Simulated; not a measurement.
# Au2F11Ca, PBE: a self-consistent calculation at fixed positions

Program: an electronic-structure code (development build), plane waves with its own PAW datasets. The cell is a crystal's, with a point defect. It was generated, and needn't be a real material.

## Input

Lengths are in Å, energies in eV and positions fractional. Keys for the starting density, mixing and convergence are left out.

```yaml
crystal:
  lattice:
    - [4.87198, 0.025722, -0.02177]
    - [0.025722, 4.832503, -0.01203]
    - [-0.036557, -0.020201, 8.200282]
  atoms:
    - { symbol: Au, position: [0.021276, 0.47076, 0.263991] }
    - { symbol: Au, position: [0.5064, 0.038882, 0.732076] }
    - { symbol: F, position: [0.257151, 0.772386, 0.283272] }
    - { symbol: F, position: [0.77212, 0.708441, 0.720977] }
    - { symbol: F, position: [0.729009, 0.263429, 0.28472] }
    - { symbol: F, position: [0.236791, 0.2646, 0.725572] }
    - { symbol: F, position: [0.988573, 0.506478, 0.06274] }
    - { symbol: F, position: [0.515898, 0.956686, 0.945736] }
    - { symbol: F, position: [0.988709, 0.464225, 0.482841] }
    - { symbol: Ca, position: [0.987062, 0.002962, 0.977144] }
    - { symbol: F, position: [0.272337, 0.249466, 0.266014] }
    - { symbol: F, position: [0.22475, 0.702332, 0.700498] }
    - { symbol: F, position: [0.715449, 0.741953, 0.229707] }
    - { symbol: F, position: [0.726648, 0.249325, 0.717744] }
kpoints:
  mp_grid: { grid: [4, 4, 3], shift: [0.0, 0.0, 0.5] }
magnetization:
  spin_polarized: true
scf:
  occupations: { method: gaussian, width: 0.0125 }
hamiltonian:
  pseudopotentials: { kind: paw }
  xc: pbe
total_charge: 1
basis:
  ecutwfc: 420
```

## Result

- Free energy: -36986.2458 eV per cell, -2641.8747 eV per atom (its zero depends on the PAW datasets)
- Energy extrapolated to zero smearing: -36986.2456 eV per cell
- Valence electrons: 124
- k-points at the start of the run: 26
- Spin: collinear
- Total spin moment of the cell: about 1.6 μB

Electrons near each atom are the smooth valence density's integral over a sphere (radii in Å: Au 1.40, F 0.96, Ca 1.40). The spheres may overlap, only waves up to 11 Å⁻¹ are summed, and the values aren't ionic charges. The spin moments are the program's own, from other spheres that don't overlap.

| Atom | Electrons | Spin moment, μB |
|---|---|---|
| Au 1 | 20.85 | 0.00 |
| Au 2 | 20.60 | 0.30 |
| F 3 | 6.68 | 0.00 |
| F 4 | 6.59 | 0.16 |
| F 5 | 6.77 | 0.00 |
| F 6 | 6.86 | 0.11 |
| F 7 | 7.00 | 0.00 |
| F 8 | 6.81 | 0.25 |
| F 9 | 6.75 | 0.00 |
| Ca 10 | 8.23 | 0.00 |
| F 11 | 7.01 | 0.00 |
| F 12 | 6.55 | 0.22 |
| F 13 | 6.65 | 0.01 |
| F 14 | 7.36 | 0.11 |

Long-wave Fourier components of the smooth valence density, as its integral over the cell times exp(-iG·r), in electrons:

| h k l | d, Å | Re | Im |
|---|---|---|---|
| 0 0 1 | 8.200 | 2.53 | -0.18 |
| 1 0 0 | 4.872 | 11.6 | 0.64 |
| 0 1 0 | 4.832 | -3.28 | -6.08 |
| 1 0 -1 | 4.205 | 3.25 | 30.5 |
| 0 1 -1 | 4.172 | 12.4 | -25.1 |
| 1 0 1 | 4.172 | -1.98 | -24.3 |
| 0 1 1 | 4.154 | 13.9 | 33.7 |
| 0 0 2 | 4.100 | -50.8 | -3.14 |
| 1 1 0 | 3.449 | -36.0 | 1.65 |
| 1 -1 0 | 3.413 | -35.1 | 1.46 |
| 1 1 -1 | 3.190 | 7.57 | -1.58 |
| 1 1 1 | 3.168 | -8.21 | 1.04 |
| 1 -1 -1 | 3.154 | 2.10 | 0.68 |
| 1 0 -2 | 3.151 | 10.6 | 3.17 |

This state isn't known to be the ground state.
